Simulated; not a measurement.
# SeLi2, PBE: a self-consistent calculation at fixed positions

Program: an electronic-structure code (development build), plane waves with its own PAW datasets. The cell matches entry 1011373 of the Crystallography Open Database, at 1.013 times its volume per atom.

## Input

Lengths are in Å, energies in eV and positions fractional. Keys for the starting density, mixing and convergence are left out.

```yaml
crystal:
  lattice:
    - [0.0, 3.015684, 3.015684]
    - [3.015684, 0.0, 3.015684]
    - [3.015684, 3.015684, 0.0]
  atoms:
    - { symbol: Se, position: [0.0, 0.0, 0.0] }
    - { symbol: Li, position: [0.25, 0.25, 0.25] }
    - { symbol: Li, position: [0.75, 0.75, 0.75] }
kpoints:
  mp_grid: { grid: [5, 5, 5], shift: [0.0, 0.0, 0.0] }
magnetization:
  spin_polarized: false
scf:
  occupations: { method: fermi_dirac }
  lower_state_search: "off"
hamiltonian:
  pseudopotentials: { kind: paw }
  xc: pbe
basis:
  ecutwfc: 420
```

## Result

- Free energy: -5882.2633 eV per cell, -1960.7544 eV per atom (its zero depends on the PAW datasets)
- Energy extrapolated to zero smearing: -5882.2633 eV per cell
- Valence electrons: 22
- k-points at the start of the run: 10
- Spin: not polarised

Electrons near each atom are the smooth valence density's integral over a sphere (radii in Å: Se 1.40, Li 1.40). The spheres may overlap, only waves up to 11 Å⁻¹ are summed, and the values aren't ionic charges.

| Atom | Electrons |
|---|---|
| Se 1 | 15.14 |
| Li 2 | 2.77 |
| Li 3 | 2.77 |

Long-wave Fourier components of the smooth valence density, as its integral over the cell times exp(-iG·r), in electrons:

| h k l | d, Å | Re | Im |
|---|---|---|---|
| 0 0 1 | 3.482 | 12.0 | 0.00 |
| 0 1 0 | 3.482 | 12.0 | 0.00 |
| 1 0 0 | 3.482 | 12.0 | 0.00 |
| 1 1 1 | 3.482 | 12.0 | 0.00 |
| 0 1 1 | 3.016 | 7.28 | 0.00 |
| 1 0 1 | 3.016 | 7.28 | 0.00 |
| 1 1 0 | 3.016 | 7.28 | 0.00 |
| 0 1 -1 | 2.132 | 11.3 | 0.00 |
| 1 0 -1 | 2.132 | 11.3 | 0.00 |
| 1 1 2 | 2.132 | 11.3 | 0.00 |
| 1 2 1 | 2.132 | 11.3 | 0.00 |
| 1 -1 0 | 2.132 | 11.3 | 0.00 |
| 2 1 1 | 2.132 | 11.3 | 0.00 |
| 0 1 2 | 1.819 | 6.96 | 0.00 |

This state isn't known to be the ground state.
